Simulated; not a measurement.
# Pd4Au4B8, r2SCAN: a self-consistent calculation at fixed positions

Program: an electronic-structure code (development build), plane waves with its own PAW datasets. The cell is a known structure type with other elements put in, then strained and with its atoms displaced. It was generated, and needn't be a real material.

## Input

Lengths are in Å, energies in eV and positions fractional. Keys for the starting density, mixing and convergence are left out.

```yaml
crystal:
  lattice:
    - [6.405088, 0.023059, 0.087414]
    - [0.011848, 3.33959, 0.004163]
    - [0.118235, 0.01096, 8.84698]
  atoms:
    - { symbol: Pd, position: [0.006785, 0.223274, 0.624243] }
    - { symbol: Pd, position: [0.477083, 0.740794, 0.138681] }
    - { symbol: Pd, position: [0.48154, 0.268761, 0.88074] }
    - { symbol: Pd, position: [0.955803, 0.729263, 0.401406] }
    - { symbol: Au, position: [0.143808, 0.243025, 0.155565] }
    - { symbol: Au, position: [0.352283, 0.758871, 0.650764] }
    - { symbol: Au, position: [0.619894, 0.21498, 0.375123] }
    - { symbol: Au, position: [0.875606, 0.712338, 0.862875] }
    - { symbol: B, position: [0.152343, 0.183514, 0.837424] }
    - { symbol: B, position: [0.3473, 0.808595, 0.351601] }
    - { symbol: B, position: [0.701107, 0.312463, 0.667327] }
    - { symbol: B, position: [0.831408, 0.723203, 0.147839] }
    - { symbol: B, position: [0.207784, 0.270815, 0.406212] }
    - { symbol: B, position: [0.255212, 0.732394, 0.895481] }
    - { symbol: B, position: [0.764923, 0.193797, 0.104514] }
    - { symbol: B, position: [0.780633, 0.73333, 0.601644] }
kpoints:
  mp_grid: { grid: [3, 5, 2], shift: [0.0, 0.5, 0.0] }
magnetization:
  spin_polarized: false
scf:
  occupations: { method: fermi_dirac, width: 0.0385 }
  lower_state_search: "off"
hamiltonian:
  pseudopotentials: { kind: paw }
  xc: r2scan
basis:
  ecutwfc: 500
```

## Result

- Free energy: -81840.7226 eV per cell, -5115.0452 eV per atom (its zero depends on the PAW datasets)
- Energy extrapolated to zero smearing: -81840.7056 eV per cell
- Valence electrons: 172
- k-points at the start of the run: 16
- Spin: not polarised

Electrons near each atom are the smooth valence density's integral over a sphere (radii in Å: Pd 1.40, Au 1.40, B 1.15). The spheres may overlap, only waves up to 11 Å⁻¹ are summed, and the values aren't ionic charges.

| Atom | Electrons |
|---|---|
| Pd 1 | 17.95 |
| Pd 2 | 17.59 |
| Pd 3 | 17.59 |
| Pd 4 | 17.69 |
| Au 5 | 17.93 |
| Au 6 | 17.94 |
| Au 7 | 17.94 |
| Au 8 | 17.96 |
| B 9 | 3.02 |
| B 10 | 2.90 |
| B 11 | 3.09 |
| B 12 | 2.92 |
| B 13 | 2.84 |
| B 14 | 3.00 |
| B 15 | 2.84 |
| B 16 | 3.19 |

Long-wave Fourier components of the smooth valence density, as its integral over the cell times exp(-iG·r), in electrons:

| h k l | d, Å | Re | Im |
|---|---|---|---|
| 0 0 1 | 8.845 | -4.04 | 1.71 |
| 1 0 0 | 6.403 | 1.35 | -3.30 |
| 1 0 1 | 5.255 | -13.9 | -0.65 |
| 1 0 -1 | 5.121 | -17.0 | -10.1 |
| 0 0 2 | 4.422 | -9.98 | 1.03 |
| 1 0 2 | 3.686 | -27.4 | 4.72 |
| 1 0 -2 | 3.594 | 34.6 | 9.33 |
| 0 1 0 | 3.340 | -0.33 | 0.38 |
| 2 0 0 | 3.202 | 32.0 | 12.2 |
| 0 1 1 | 3.127 | -8.33 | -2.68 |
| 0 1 -1 | 3.122 | -1.15 | 2.72 |
| 2 0 1 | 3.037 | -28.7 | 3.07 |
| 2 0 -1 | 2.985 | 26.7 | 2.67 |
| 1 1 0 | 2.970 | -4.62 | -1.16 |

This state isn't known to be the ground state.
